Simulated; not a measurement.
# Ir2Se2S2, PBE: a self-consistent calculation at fixed positions

Program: an electronic-structure code (development build), plane waves with its own PAW datasets. The cell is a known structure type with other elements put in, at an estimated volume. It was generated, and needn't be a real material.

## Input

Lengths are in Å, energies in eV and positions fractional. Keys for the starting density, mixing and convergence are left out.

```yaml
crystal:
  lattice:
    - [3.97748276, 0.0, 0.0]
    - [0.0, 3.97748276, 0.0]
    - [0.0, 0.0, 6.94970391]
  atoms:
    - { symbol: Ir, position: [0.25, 0.25, 0.18955], spin: 1, spin_axis: [0.65625, 0.55556, -0.51057] }
    - { symbol: Ir, position: [0.75, 0.75, 0.81045], spin: 1, spin_axis: [0.56345, -0.69712, 0.44333] }
    - { symbol: Se, position: [0.25, 0.25, 0.6367] }
    - { symbol: Se, position: [0.75, 0.75, 0.3633] }
    - { symbol: S, position: [0.75, 0.25, 0.0] }
    - { symbol: S, position: [0.25, 0.75, 0.0] }
kpoints:
  mp_grid: { grid: [5, 5, 3], shift: [0.5, 0.5, 0.0] }
magnetization:
  noncollinear: true
  spin_orbit: false
scf:
  occupations: { method: methfessel_paxton, width: 0.0999 }
hamiltonian:
  pseudopotentials: { kind: paw }
  xc: pbe
basis:
  ecutwfc: 420
```

## Result

- Free energy: -36609.9135 eV per cell, -6101.6522 eV per atom (its zero depends on the PAW datasets)
- Energy extrapolated to zero smearing: -36609.9126 eV per cell
- Valence electrons: 78
- k-points at the start of the run: 12
- Spin: spinor wavefunctions, with every site's spin moment under 0.01 μB

Electrons near each atom are the smooth valence density's integral over a sphere (radii in Å: Ir 1.40, Se 1.40, S 1.32). The spheres may overlap, only waves up to 11 Å⁻¹ are summed, and the values aren't ionic charges.

| Atom | Electrons |
|---|---|
| Ir 1 | 15.98 |
| Ir 2 | 15.98 |
| Se 3 | 14.66 |
| Se 4 | 14.66 |
| S 5 | 5.60 |
| S 6 | 5.60 |

Long-wave Fourier components of the smooth valence density, as its integral over the cell times exp(-iG·r), in electrons:

| h k l | d, Å | Re | Im |
|---|---|---|---|
| 0 0 1 | 6.950 | 2.21 | 0.00 |
| 0 0 2 | 3.475 | -13.4 | 0.00 |
| 0 1 1 | 3.452 | -2.96 | 0.00 |
| 0 1 -1 | 3.452 | 2.96 | 0.00 |
| 1 0 1 | 3.452 | -2.96 | 0.00 |
| 1 0 -1 | 3.452 | 2.96 | 0.00 |
| 1 1 0 | 2.812 | -34.8 | 0.00 |
| 1 -1 0 | 2.812 | 34.8 | 0.00 |
| 0 1 2 | 2.617 | -31.4 | 0.00 |
| 0 1 -2 | 2.617 | 31.4 | 0.00 |
| 1 0 2 | 2.617 | -31.4 | 0.00 |
| 1 0 -2 | 2.617 | 31.4 | 0.00 |
| 1 1 1 | 2.607 | 10.2 | 0.00 |
| 1 1 -1 | 2.607 | 10.2 | 0.00 |

This state isn't known to be the ground state.
